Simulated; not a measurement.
# KBr, revPBE0: a self-consistent calculation at fixed positions

Program: an electronic-structure code (development build), plane waves with its own PAW datasets. The cell is a known structure type with other elements put in, at an estimated volume. It was generated, and needn't be a real material.

## Input

Lengths are in Å, energies in eV and positions fractional. Keys for the starting density, mixing and convergence are left out.

```yaml
crystal:
  lattice:
    - [0.0, 3.271779, 3.271779]
    - [3.271779, 0.0, 3.271779]
    - [3.271779, 3.271779, 0.0]
  atoms:
    - { symbol: K, position: [0.0, 0.0, 0.0] }
    - { symbol: Br, position: [0.5, 0.5, 0.5] }
kpoints:
  mp_grid: { grid: [3, 3, 3], shift: [0, 0, 0] }
magnetization:
  spin_polarized: false
scf:
  occupations: { method: fermi_dirac }
hamiltonian:
  pseudopotentials: { kind: paw }
  xc: revpbe0
basis:
  ecutwfc: 420
```

## Result

The hybrid ran on the mesh above. Its free energy and density were then corrected to a 5×5×5 mesh, by adding the change that a revPBE run showed between the two meshes.

- Free energy: -4333.2155 eV per cell, -2166.6078 eV per atom (its zero depends on the PAW datasets)
- Valence electrons: 16
- k-points at the start of the run: 4
- Spin: not polarised

Electrons near each atom are the smooth valence density's integral over a sphere (radii in Å: K 1.40, Br 1.40). The spheres may overlap, only waves up to 11 Å⁻¹ are summed, and the values aren't ionic charges.

| Atom | Electrons |
|---|---|
| K 1 | 7.83 |
| Br 2 | 6.16 |

Long-wave Fourier components of the smooth valence density, as its integral over the cell times exp(-iG·r), in electrons:

| h k l | d, Å | Re | Im |
|---|---|---|---|
| 0 0 1 | 3.778 | 1.88 | 0.00 |
| 0 1 0 | 3.778 | 1.88 | 0.00 |
| 1 0 0 | 3.778 | 1.88 | 0.00 |
| 1 1 1 | 3.778 | 1.88 | 0.00 |
| 0 1 1 | 3.272 | 8.84 | 0.00 |
| 1 0 1 | 3.272 | 8.84 | 0.00 |
| 1 1 0 | 3.272 | 8.84 | 0.00 |
| 0 1 -1 | 2.313 | 5.19 | 0.00 |
| 1 0 -1 | 2.313 | 5.19 | 0.00 |
| 1 2 1 | 2.313 | 5.19 | 0.00 |
| 1 -1 0 | 2.313 | 5.19 | 0.00 |
| 2 1 1 | 2.313 | 5.19 | 0.00 |
| 1 1 2 | 2.313 | 5.19 | 0.00 |
| 1 1 -1 | 1.973 | 2.23 | 0.00 |

This state isn't known to be the ground state.
